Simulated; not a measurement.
# Sc2Ru2, a composed functional: a self-consistent calculation at fixed positions

Program: an electronic-structure code (development build), plane waves with its own PAW datasets. The cell is disordered. It was generated, and needn't be a real material.

## Input

Lengths are in Å, energies in eV and positions fractional. Keys for the starting density, mixing and convergence are left out.

```yaml
crystal:
  lattice:
    - [3.462184, 0.025885, -0.286984]
    - [-0.704959, 4.283034, 0.525603]
    - [0.305614, 0.244595, 4.519185]
  atoms:
    - { symbol: Sc, position: [0.616409, 0.510447, 0.16752] }
    - { symbol: Sc, position: [0.206281, 0.986885, 0.004362] }
    - { symbol: Ru, position: [0.670223, 0.999758, 0.530147] }
    - { symbol: Ru, position: [0.209721, 0.506106, 0.641493] }
kpoints:
  mp_grid: { grid: [5, 4, 4], shift: [0.0, 0.5, 0.5] }
magnetization:
  spin_polarized: false
scf:
  occupations: { method: fermi_dirac, width: 0.0145 }
  lower_state_search: "off"
hamiltonian:
  pseudopotentials: { kind: paw }
  xc: { exchange: r2scan, correlation: pbesol }
basis:
  ecutwfc: 500
```

## Result

- Free energy: -16083.9899 eV per cell, -4020.9975 eV per atom (its zero depends on the PAW datasets)
- Energy extrapolated to zero smearing: -16083.9890 eV per cell
- Valence electrons: 54
- k-points at the start of the run: 40
- Spin: not polarised

Electrons near each atom are the smooth valence density's integral over a sphere (radii in Å: Sc 1.40, Ru 1.40). The spheres may overlap, only waves up to 11 Å⁻¹ are summed, and the values aren't ionic charges.

| Atom | Electrons |
|---|---|
| Sc 1 | 9.92 |
| Sc 2 | 9.89 |
| Ru 3 | 15.27 |
| Ru 4 | 15.29 |

Long-wave Fourier components of the smooth valence density, as its integral over the cell times exp(-iG·r), in electrons:

| h k l | d, Å | Re | Im |
|---|---|---|---|
| 0 0 1 | 4.476 | -8.02 | 4.79 |
| 0 1 0 | 4.257 | 0.00 | 1.66 |
| 1 0 0 | 3.427 | -5.88 | -3.08 |
| 0 1 1 | 3.368 | -0.19 | 0.05 |
| 1 -1 0 | 2.912 | -1.18 | 7.44 |
| 0 1 -1 | 2.862 | -0.29 | 0.79 |
| 1 0 1 | 2.737 | 10.7 | -1.26 |
| 1 0 -1 | 2.706 | -6.18 | -10.5 |
| 1 -1 -1 | 2.561 | 19.0 | -12.7 |
| 1 1 0 | 2.479 | 0.04 | 5.95 |
| 1 -1 1 | 2.336 | -1.78 | -22.6 |
| 1 1 1 | 2.270 | -1.98 | -21.3 |
| 0 0 2 | 2.238 | 7.16 | -13.4 |
| 0 2 0 | 2.128 | 21.6 | -0.31 |

This state isn't known to be the ground state.
